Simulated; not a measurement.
# Na2O8Pt6, PBE: a self-consistent calculation at fixed positions

Program: an electronic-structure code (development build), plane waves with its own PAW datasets. The cell is strained, with displaced atoms. It was generated, and needn't be a real material.

## Input

Lengths are in Å, energies in eV and positions fractional. Keys for the starting density, mixing and convergence are left out.

```yaml
crystal:
  lattice:
    - [5.60572, 0.111974, -0.159387]
    - [0.111974, 5.634142, 0.157504]
    - [-0.159387, 0.157504, 5.826549]
  atoms:
    - { symbol: Na, position: [0.01235, 0.99327, 0.001253] }
    - { symbol: Na, position: [0.497758, 0.516121, 0.50936] }
    - { symbol: O, position: [0.259273, 0.233954, 0.261208] }
    - { symbol: O, position: [0.251469, 0.753631, 0.753251] }
    - { symbol: O, position: [0.74693, 0.73514, 0.234867] }
    - { symbol: O, position: [0.745546, 0.246177, 0.756387] }
    - { symbol: O, position: [0.756077, 0.745155, 0.74161] }
    - { symbol: O, position: [0.755189, 0.262145, 0.266983] }
    - { symbol: O, position: [0.258317, 0.237087, 0.766906] }
    - { symbol: O, position: [0.25144, 0.767824, 0.265804] }
    - { symbol: Pt, position: [0.248945, 0.004543, 0.50781] }
    - { symbol: Pt, position: [0.478083, 0.781314, 0.982911] }
    - { symbol: Pt, position: [0.767125, 0.990939, 0.510352] }
    - { symbol: Pt, position: [0.523579, 0.237077, 0.036531] }
    - { symbol: Pt, position: [0.99815, 0.513528, 0.735395] }
    - { symbol: Pt, position: [0.995763, 0.500646, 0.246423] }
kpoints:
  mp_grid: { grid: [3, 3, 3], shift: [0.5, 0.5, 0.5] }
magnetization:
  spin_polarized: false
scf:
  occupations: { method: fermi_dirac }
  lower_state_search: "off"
hamiltonian:
  pseudopotentials: { kind: paw }
  xc: pbe
basis:
  ecutwfc: 420
```

## Result

- Free energy: -82638.8934 eV per cell, -5164.9308 eV per atom (its zero depends on the PAW datasets)
- Energy extrapolated to zero smearing: -82638.7712 eV per cell
- Valence electrons: 174
- k-points at the start of the run: 14
- Spin: not polarised

Electrons near each atom are the smooth valence density's integral over a sphere (radii in Å: Na 1.40, O 0.95, Pt 1.40). The spheres may overlap, only waves up to 11 Å⁻¹ are summed, and the values aren't ionic charges.

| Atom | Electrons |
|---|---|
| Na 1 | 8.55 |
| Na 2 | 8.51 |
| O 3 | 5.78 |
| O 4 | 5.91 |
| O 5 | 5.74 |
| O 6 | 5.64 |
| O 7 | 5.86 |
| O 8 | 5.87 |
| O 9 | 5.67 |
| O 10 | 5.68 |
| Pt 11 | 17.55 |
| Pt 12 | 17.42 |
| Pt 13 | 17.30 |
| Pt 14 | 17.42 |
| Pt 15 | 17.40 |
| Pt 16 | 17.42 |

Long-wave Fourier components of the smooth valence density, as its integral over the cell times exp(-iG·r), in electrons:

| h k l | d, Å | Re | Im |
|---|---|---|---|
| 0 0 1 | 5.813 | -1.87 | 0.32 |
| 0 1 0 | 5.624 | 5.05 | 2.67 |
| 1 0 0 | 5.596 | 1.45 | -0.09 |
| 0 1 1 | 4.161 | -13.0 | 0.55 |
| 1 0 -1 | 4.152 | -14.5 | -1.41 |
| 1 1 0 | 4.053 | -11.5 | -2.20 |
| 0 1 -1 | 3.932 | -1.67 | -2.30 |
| 1 0 1 | 3.920 | -12.7 | 0.91 |
| 1 -1 0 | 3.886 | -16.2 | -5.18 |
| 1 -1 -1 | 3.355 | -2.97 | -2.18 |
| 1 1 -1 | 3.326 | -1.36 | -0.17 |
| 1 1 1 | 3.323 | 0.34 | 0.36 |
| 1 -1 1 | 3.119 | -10.3 | -0.70 |
| 0 0 2 | 2.906 | -0.83 | -5.50 |

This state isn't known to be the ground state.
